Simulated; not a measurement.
# Ba2CoO6W, a composed functional: a self-consistent calculation at fixed positions

Program: an electronic-structure code (development build), plane waves with its own PAW datasets. The cell is a slab in vacuum. It was generated, and needn't be a real material.

## Input

Lengths are in Å, energies in eV and positions fractional. Keys for the starting density, mixing and convergence are left out.

```yaml
crystal:
  lattice:
    - [5.866009, 0.0, 0.0]
    - [2.991246, -5.005522, 0.0]
    - [0.0, 0.0, 14.458546]
  atoms:
    - { symbol: Ba, position: [0.434378, 0.46204, 0.232242] }
    - { symbol: Ba, position: [0.709512, 0.834083, 0.038186] }
    - { symbol: Co, position: [0.136039, 0.129181, 0.142864] }
    - { symbol: O, position: [0.353684, 0.254931, 0.037003] }
    - { symbol: O, position: [0.50823, 0.940765, 0.232663] }
    - { symbol: O, position: [0.953697, 0.968845, 0.229599] }
    - { symbol: O, position: [0.839011, 0.282882, 0.040212] }
    - { symbol: O, position: [0.914887, 0.459017, 0.192665] }
    - { symbol: O, position: [0.292656, 0.816854, 0.046154] }
    - { symbol: W, position: [0.800401, 0.768634, 0.318745] }
kpoints:
  mp_grid: { grid: [4, 4, 1], shift: [0.0, 0.0, 0.0] }
magnetization:
  spin_polarized: false
scf:
  occupations: { method: gaussian, width: 0.0222 }
  lower_state_search: "off"
hamiltonian:
  pseudopotentials: { kind: paw }
  xc: { exchange: { pbe: 0.28, slater: 0.72 }, correlation: pbesol }
basis:
  ecutwfc: 420
```

## Result

- Free energy: -30114.6098 eV per cell, -3011.4610 eV per atom (its zero depends on the PAW datasets)
- Energy extrapolated to zero smearing: -30114.6059 eV per cell
- Valence electrons: 87
- k-points at the start of the run: 10
- Spin: not polarised

Electrons near each atom are the smooth valence density's integral over a sphere (radii in Å: Ba 1.40, Co 1.39, O 0.95, W 1.40). The spheres may overlap, only waves up to 11 Å⁻¹ are summed, and the values aren't ionic charges.

| Atom | Electrons |
|---|---|
| Ba 1 | 7.30 |
| Ba 2 | 7.44 |
| Co 3 | 16.68 |
| O 4 | 5.35 |
| O 5 | 5.52 |
| O 6 | 5.42 |
| O 7 | 5.27 |
| O 8 | 5.47 |
| O 9 | 5.33 |
| W 10 | 12.11 |

Long-wave Fourier components of the smooth valence density, as its integral over the cell times exp(-iG·r), in electrons:

| h k l | d, Å | Re | Im |
|---|---|---|---|
| 0 0 1 | 14.459 | 35.9 | -58.8 |
| 0 0 2 | 7.229 | -12.5 | -26.9 |
| 1 1 0 | 5.087 | -12.4 | -11.6 |
| 1 0 0 | 5.035 | 8.25 | 2.10 |
| 0 1 0 | 5.005 | 14.7 | -0.53 |
| 0 0 3 | 4.819 | 2.59 | -0.42 |
| 1 1 1 | 4.798 | -7.03 | -4.71 |
| 1 1 -1 | 4.798 | 7.54 | -22.6 |
| 1 0 1 | 4.755 | 4.85 | -17.4 |
| 1 0 -1 | 4.755 | 0.08 | -0.95 |
| 0 1 1 | 4.730 | 9.63 | -21.2 |
| 0 1 -1 | 4.730 | 6.86 | -2.14 |
| 1 1 2 | 4.160 | -16.2 | -5.93 |
| 1 1 -2 | 4.160 | 22.6 | 1.28 |

This state isn't known to be the ground state.
